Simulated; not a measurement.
# Ni3V, LDA with spin-orbit coupling: a self-consistent calculation at fixed positions

Program: an electronic-structure code (development build), plane waves with its own PAW datasets. The cell is strained, with displaced atoms. It was generated, and needn't be a real material.

## Input

Lengths are in Å, energies in eV and positions fractional. Keys for the starting density, mixing and convergence are left out.

```yaml
crystal:
  lattice:
    - [-0.077076, 3.554435, 0.035194]
    - [3.59174, -0.077076, -0.063178]
    - [1.821766, 1.702786, -3.585963]
  atoms:
    - { symbol: Ni, position: [0.486595, 0.503053, 0.977201] }
    - { symbol: V, position: [0.971875, 0.999703, 0.021668] }
    - { symbol: Ni, position: [0.741147, 0.225048, 0.512469] }
    - { symbol: Ni, position: [0.287647, 0.751503, 0.476188] }
kpoints:
  mp_grid: { grid: [6, 6, 5], shift: [0.5, 0.5, 0.0] }
magnetization:
  noncollinear: true
  spin_orbit: true
scf:
  occupations: { method: cold, width: 0.0194 }
hamiltonian:
  pseudopotentials: { kind: paw_fr }
  xc: lda
basis:
  ecutwfc: 420
```

## Result

- Free energy: -20182.2142 eV per cell, -5045.5535 eV per atom (its zero depends on the PAW datasets)
- Energy extrapolated to zero smearing: -20182.2142 eV per cell
- Valence electrons: 67
- k-points at the start of the run: 90
- Spin: spinor wavefunctions, with every site's spin moment under 0.01 μB

Electrons near each atom are the smooth valence density's integral over a sphere (radii in Å: Ni 1.38, V 1.40). The spheres may overlap, only waves up to 11 Å⁻¹ are summed, and the values aren't ionic charges.

| Atom | Electrons |
|---|---|
| Ni 1 | 18.05 |
| V 2 | 12.52 |
| Ni 3 | 18.04 |
| Ni 4 | 18.07 |

Long-wave Fourier components of the smooth valence density, as the integral over the cell of the density times exp(-iG·r), in electrons:

| h k l | d, Å | Re | Im |
|---|---|---|---|
| 0 0 1 | 3.570 | -5.38 | -0.23 |
| 0 1 1 | 3.252 | -4.44 | -2.84 |
| 1 0 0 | 3.204 | -9.52 | 0.72 |
| 0 1 0 | 3.162 | -3.01 | 0.44 |
| 1 0 1 | 3.156 | -4.09 | -2.86 |
| 1 -1 0 | 2.579 | -4.99 | 6.69 |
| 1 1 1 | 2.472 | -5.25 | 2.38 |
| 1 -1 -1 | 2.130 | 37.9 | -2.87 |
| 1 -1 1 | 2.053 | 37.2 | 0.10 |
| 1 1 2 | 2.043 | 36.9 | 4.27 |
| 1 1 0 | 2.022 | 36.6 | 1.35 |
| 0 1 2 | 2.016 | -7.65 | -4.76 |
| 1 0 -1 | 1.994 | 0.27 | 1.67 |
| 1 0 2 | 1.960 | -2.40 | -4.29 |

This state isn't known to be the ground state.
